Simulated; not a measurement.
# Sb2Cl4Cu2S2, a composed functional: a self-consistent calculation at fixed positions

Program: an electronic-structure code (development build), plane waves with its own PAW datasets. The cell is a known structure type with other elements put in, then strained and with its atoms displaced. It was generated, and needn't be a real material.

## Input

Lengths are in Å, energies in eV and positions fractional. Keys for the starting density, mixing and convergence are left out.

```yaml
crystal:
  lattice:
    - [3.813274, 0.006089, -0.039695]
    - [1.896829, -6.205116, 0.032108]
    - [0.085981, 0.069867, -8.787462]
  atoms:
    - { symbol: Sb, position: [0.410302, 0.365035, 0.736725] }
    - { symbol: Sb, position: [0.702695, 0.629905, 0.247322] }
    - { symbol: Cl, position: [0.339079, 0.301948, 0.47468] }
    - { symbol: Cl, position: [0.570314, 0.73308, 0.947599] }
    - { symbol: Cl, position: [0.645396, 0.678193, 0.56182] }
    - { symbol: Cl, position: [0.374643, 0.287345, 0.049449] }
    - { symbol: Cu, position: [0.946607, 0.012664, 0.513911] }
    - { symbol: Cu, position: [0.022985, 0.004084, 0.008023] }
    - { symbol: S, position: [0.94317, 0.133243, 0.762872] }
    - { symbol: S, position: [0.040779, 0.856834, 0.247687] }
kpoints:
  mp_grid: { grid: [5, 3, 2], shift: [0.0, 0.5, 0.0] }
magnetization:
  spin_polarized: false
scf:
  occupations: { method: fermi_dirac, width: 0.0664 }
  lower_state_search: "off"
hamiltonian:
  pseudopotentials: { kind: paw }
  xc: { exchange: { rpbe: 0.47, slater: 0.53 }, correlation: lyp }
basis:
  ecutwfc: 420
```

## Result

- Free energy: -31875.1029 eV per cell, -3187.5103 eV per atom (its zero depends on the PAW datasets)
- Energy extrapolated to zero smearing: -31875.0881 eV per cell
- Valence electrons: 108
- k-points at the start of the run: 16
- Spin: not polarised

Electrons near each atom are the smooth valence density's integral over a sphere (radii in Å: Sb 1.40, Cl 1.28, Cu 1.40, S 1.32). The spheres may overlap, only waves up to 11 Å⁻¹ are summed, and the values aren't ionic charges.

| Atom | Electrons |
|---|---|
| Sb 1 | 13.26 |
| Sb 2 | 13.11 |
| Cl 3 | 6.28 |
| Cl 4 | 6.20 |
| Cl 5 | 6.17 |
| Cl 6 | 6.19 |
| Cu 7 | 18.33 |
| Cu 8 | 18.55 |
| S 9 | 5.65 |
| S 10 | 5.58 |

Long-wave Fourier components of the smooth valence density, as its integral over the cell times exp(-iG·r), in electrons:

| h k l | d, Å | Re | Im |
|---|---|---|---|
| 0 0 1 | 8.785 | -0.40 | 2.19 |
| 0 1 0 | 6.207 | 17.8 | -2.08 |
| 0 1 -1 | 5.109 | -15.3 | 1.47 |
| 0 1 1 | 5.031 | 21.3 | 2.88 |
| 0 0 2 | 4.393 | 19.1 | -8.11 |
| 1 0 0 | 3.648 | 13.4 | 6.04 |
| 1 1 0 | 3.642 | 24.6 | 2.13 |
| 0 1 -2 | 3.614 | 38.1 | -1.28 |
| 0 1 2 | 3.558 | 34.2 | -4.26 |
| 1 0 1 | 3.398 | 8.56 | -13.0 |
| 1 1 1 | 3.381 | -9.60 | -0.50 |
| 1 1 -1 | 3.347 | 12.0 | -14.4 |
| 1 0 -1 | 3.341 | -8.84 | -1.56 |
| 0 2 0 | 3.104 | 14.7 | -2.99 |

This state isn't known to be the ground state.
